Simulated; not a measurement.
# Sb12, PBE: a self-consistent calculation at fixed positions

Program: an electronic-structure code (development build), plane waves with its own PAW datasets. The cell is a known structure type with other elements put in, then strained and with its atoms displaced. It was generated, and needn't be a real material.

## Input

Lengths are in Å, energies in eV and positions fractional. Keys for the starting density, mixing and convergence are left out.

```yaml
crystal:
  lattice:
    - [3.140392, 5.331131, -0.07583]
    - [3.135013, -5.32785, -0.002879]
    - [0.118907, 0.067229, -9.860288]
  atoms:
    - { symbol: Sb, position: [0.992992, 0.990298, 0.98996] }
    - { symbol: Sb, position: [0.976191, 0.971169, 0.49939] }
    - { symbol: Sb, position: [0.333387, 0.661741, 0.939188] }
    - { symbol: Sb, position: [0.670592, 0.357461, 0.441598] }
    - { symbol: Sb, position: [0.659258, 0.321429, 0.070162] }
    - { symbol: Sb, position: [0.326613, 0.657039, 0.565085] }
    - { symbol: Sb, position: [0.347566, 0.179404, 0.753962] }
    - { symbol: Sb, position: [0.683422, 0.856425, 0.251427] }
    - { symbol: Sb, position: [0.172667, 0.343378, 0.241353] }
    - { symbol: Sb, position: [0.825314, 0.633599, 0.745133] }
    - { symbol: Sb, position: [0.82641, 0.14462, 0.754358] }
    - { symbol: Sb, position: [0.171651, 0.825476, 0.253997] }
kpoints:
  mp_grid: { grid: [4, 4, 2], shift: [0.5, 0.5, 0.0] }
magnetization:
  spin_polarized: false
scf:
  occupations: { method: methfessel_paxton, width: 0.0113 }
  lower_state_search: "off"
hamiltonian:
  pseudopotentials: { kind: paw }
  xc: pbe
basis:
  ecutwfc: 420
```

## Result

- Free energy: -77808.2550 eV per cell, -6484.0212 eV per atom (its zero depends on the PAW datasets)
- Energy extrapolated to zero smearing: -77808.2549 eV per cell
- Valence electrons: 180
- k-points at the start of the run: 16
- Spin: not polarised

Electrons near each atom are the smooth valence density's integral over a sphere (radii in Å: Sb 1.40). The spheres may overlap, only waves up to 11 Å⁻¹ are summed, and the values aren't ionic charges.

| Atom | Electrons |
|---|---|
| Sb 1 | 13.04 |
| Sb 2 | 13.03 |
| Sb 3 | 12.85 |
| Sb 4 | 12.86 |
| Sb 5 | 12.85 |
| Sb 6 | 12.85 |
| Sb 7 | 13.03 |
| Sb 8 | 13.04 |
| Sb 9 | 13.00 |
| Sb 10 | 13.04 |
| Sb 11 | 13.05 |
| Sb 12 | 13.02 |

Long-wave Fourier components of the smooth valence density, as its integral over the cell times exp(-iG·r), in electrons:

| h k l | d, Å | Re | Im |
|---|---|---|---|
| 0 0 1 | 9.857 | 0.30 | 0.64 |
| 1 0 0 | 5.409 | 10.9 | 3.31 |
| 0 1 0 | 5.405 | 9.19 | 1.70 |
| 1 -1 0 | 5.329 | 11.6 | -0.25 |
| 0 0 2 | 4.929 | -14.4 | -0.04 |
| 1 0 1 | 4.799 | -6.26 | -3.66 |
| 0 1 1 | 4.768 | 8.18 | -4.91 |
| 1 -1 1 | 4.715 | 4.45 | 3.79 |
| 0 1 -1 | 4.711 | -2.94 | -2.67 |
| 1 0 -1 | 4.686 | 4.55 | -1.29 |
| 1 -1 -1 | 4.661 | -6.38 | 1.17 |
| 1 0 2 | 3.695 | -2.88 | 1.98 |
| 0 1 2 | 3.668 | -6.14 | 6.68 |
| 1 -1 2 | 3.643 | -0.57 | 1.34 |

This state isn't known to be the ground state.
